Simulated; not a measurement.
# Ba2ZnN2, a composed functional with spin-orbit coupling: a self-consistent calculation at fixed positions

Program: an electronic-structure code (development build), plane waves with its own PAW datasets. The cell is strained, with displaced atoms. It was generated, and needn't be a real material.

## Input

Lengths are in Å, energies in eV and positions fractional. Keys for the starting density, mixing and convergence are left out.

```yaml
crystal:
  lattice:
    - [-0.009491, 4.001055, 0.004573]
    - [4.006662, -0.009491, 0.000991]
    - [1.997028, 1.988592, -6.302074]
  atoms:
    - { symbol: Ba, position: [0.38535, 0.338877, 0.30594] }
    - { symbol: Ba, position: [0.703367, 0.63463, 0.684712] }
    - { symbol: Zn, position: [0.004066, 0.969815, 0.983701] }
    - { symbol: "N", position: [0.178236, 0.175016, 0.69098] }
    - { symbol: "N", position: [0.868968, 0.900335, 0.293031] }
kpoints:
  mp_grid: { grid: [3, 3, 2], shift: [0, 0, 0] }
magnetization:
  noncollinear: true
  spin_orbit: true
scf:
  occupations: { method: fermi_dirac }
hamiltonian:
  pseudopotentials: { kind: paw_fr }
  xc:
    exchange: pbe
    correlation: pbe
    exx: { coeff: 0.243, omega: 0.301 }
basis:
  ecutwfc: 420
```

## Result

The hybrid ran on the mesh above. Its free energy and density were then corrected to a 5×5×3 mesh, by adding the change that a PBE run showed between the two meshes.

- Free energy: -15992.7962 eV per cell, -3198.5592 eV per atom (its zero depends on the PAW datasets)
- Valence electrons: 42
- k-points at the start of the run: 10
- Spin: spinor wavefunctions, with every site's spin moment under 0.01 μB

Electrons near each atom are the smooth valence density's integral over a sphere (radii in Å: Ba 1.40, Zn 1.40, N 1.02). The spheres may overlap, only waves up to 11 Å⁻¹ are summed, and the values aren't ionic charges.

| Atom | Electrons |
|---|---|
| Ba 1 | 7.51 |
| Ba 2 | 7.49 |
| Zn 3 | 11.69 |
| N 4 | 4.82 |
| N 5 | 4.74 |

Long-wave Fourier components of the smooth valence density, as its integral over the cell times exp(-iG·r), in electrons:

| h k l | d, Å | Re | Im |
|---|---|---|---|
| 0 0 1 | 6.305 | 2.06 | 0.76 |
| 0 1 0 | 3.819 | 8.62 | -0.01 |
| 0 1 1 | 3.818 | 8.13 | 1.34 |
| 1 0 0 | 3.816 | 8.91 | 0.54 |
| 1 0 1 | 3.811 | 8.87 | 1.67 |
| 0 0 2 | 3.152 | -3.27 | 0.80 |
| 1 0 -1 | 2.901 | 7.81 | -1.67 |
| 0 1 -1 | 2.901 | 8.38 | 2.81 |
| 0 1 2 | 2.899 | 7.32 | 4.96 |
| 1 0 2 | 2.895 | 7.79 | 0.43 |
| 1 -1 0 | 2.838 | 20.4 | -3.31 |
| 1 1 1 | 2.824 | 20.2 | -1.06 |
| 1 -1 -1 | 2.589 | 2.80 | -1.70 |
| 1 -1 1 | 2.587 | 4.97 | -0.54 |

This state isn't known to be the ground state.
